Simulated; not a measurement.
# GeMnF6, PBE: a self-consistent calculation at fixed positions

Program: an electronic-structure code (development build), plane waves with its own PAW datasets. The cell is a known structure type with other elements put in, at an estimated volume. It was generated, and needn't be a real material.

## Input

Lengths are in Å, energies in eV and positions fractional. Keys for the starting density, mixing and convergence are left out.

```yaml
crystal:
  lattice:
    - [2.629989, 4.555267, 0.0]
    - [-2.629989, 4.555267, 0.0]
    - [0.0, -3.036845, 4.581334]
  atoms:
    - { symbol: Ge, position: [0.0, 0.0, 0.0] }
    - { symbol: Mn, position: [0.5, 0.5, 0.5] }
    - { symbol: F, position: [0.421, 0.809, 0.249] }
    - { symbol: F, position: [0.019, 0.421, 0.249] }
    - { symbol: F, position: [0.809, 0.019, 0.249] }
    - { symbol: F, position: [0.579, 0.191, 0.751] }
    - { symbol: F, position: [0.981, 0.579, 0.751] }
    - { symbol: F, position: [0.191, 0.981, 0.751] }
kpoints:
  mp_grid: { grid: [4, 4, 4], shift: [0.0, 0.0, 0.0] }
magnetization:
  spin_polarized: false
scf:
  occupations: { method: fermi_dirac, width: 0.1026 }
  lower_state_search: "off"
hamiltonian:
  pseudopotentials: { kind: paw }
  xc: pbe
total_charge: 2
basis:
  ecutwfc: 420
```

## Result

- Free energy: -13044.5005 eV per cell, -1630.5626 eV per atom (its zero depends on the PAW datasets)
- Energy extrapolated to zero smearing: -13044.2783 eV per cell
- Valence electrons: 69
- k-points at the start of the run: 14
- Spin: not polarised

Electrons near each atom are the smooth valence density's integral over a sphere (radii in Å: Ge 1.40, Mn 1.40, F 0.96). The spheres may overlap, only waves up to 11 Å⁻¹ are summed, and the values aren't ionic charges.

| Atom | Electrons |
|---|---|
| Ge 1 | 12.93 |
| Mn 2 | 13.08 |
| F 3 | 6.49 |
| F 4 | 6.49 |
| F 5 | 6.49 |
| F 6 | 6.49 |
| F 7 | 6.49 |
| F 8 | 6.49 |

Long-wave Fourier components of the smooth valence density, as its integral over the cell times exp(-iG·r), in electrons:

| h k l | d, Å | Re | Im |
|---|---|---|---|
| 0 0 1 | 4.581 | -0.60 | 0.00 |
| 0 1 0 | 4.324 | 5.06 | 0.00 |
| 1 0 0 | 4.324 | 5.06 | 0.00 |
| 1 1 -1 | 4.324 | 5.06 | 0.00 |
| 1 1 0 | 3.797 | 17.5 | 0.00 |
| 0 1 -1 | 3.797 | 17.5 | 0.00 |
| 1 0 -1 | 3.797 | 17.5 | 0.00 |
| 0 1 1 | 2.743 | 21.9 | 0.00 |
| 1 0 1 | 2.743 | 21.9 | 0.00 |
| 1 1 -2 | 2.743 | 21.9 | 0.00 |
| 1 2 -1 | 2.630 | 4.85 | 0.00 |
| 2 1 -1 | 2.630 | 4.85 | 0.00 |
| 1 -1 0 | 2.630 | 4.85 | 0.00 |
| 0 1 -2 | 2.353 | -4.85 | 0.00 |

This state isn't known to be the ground state.
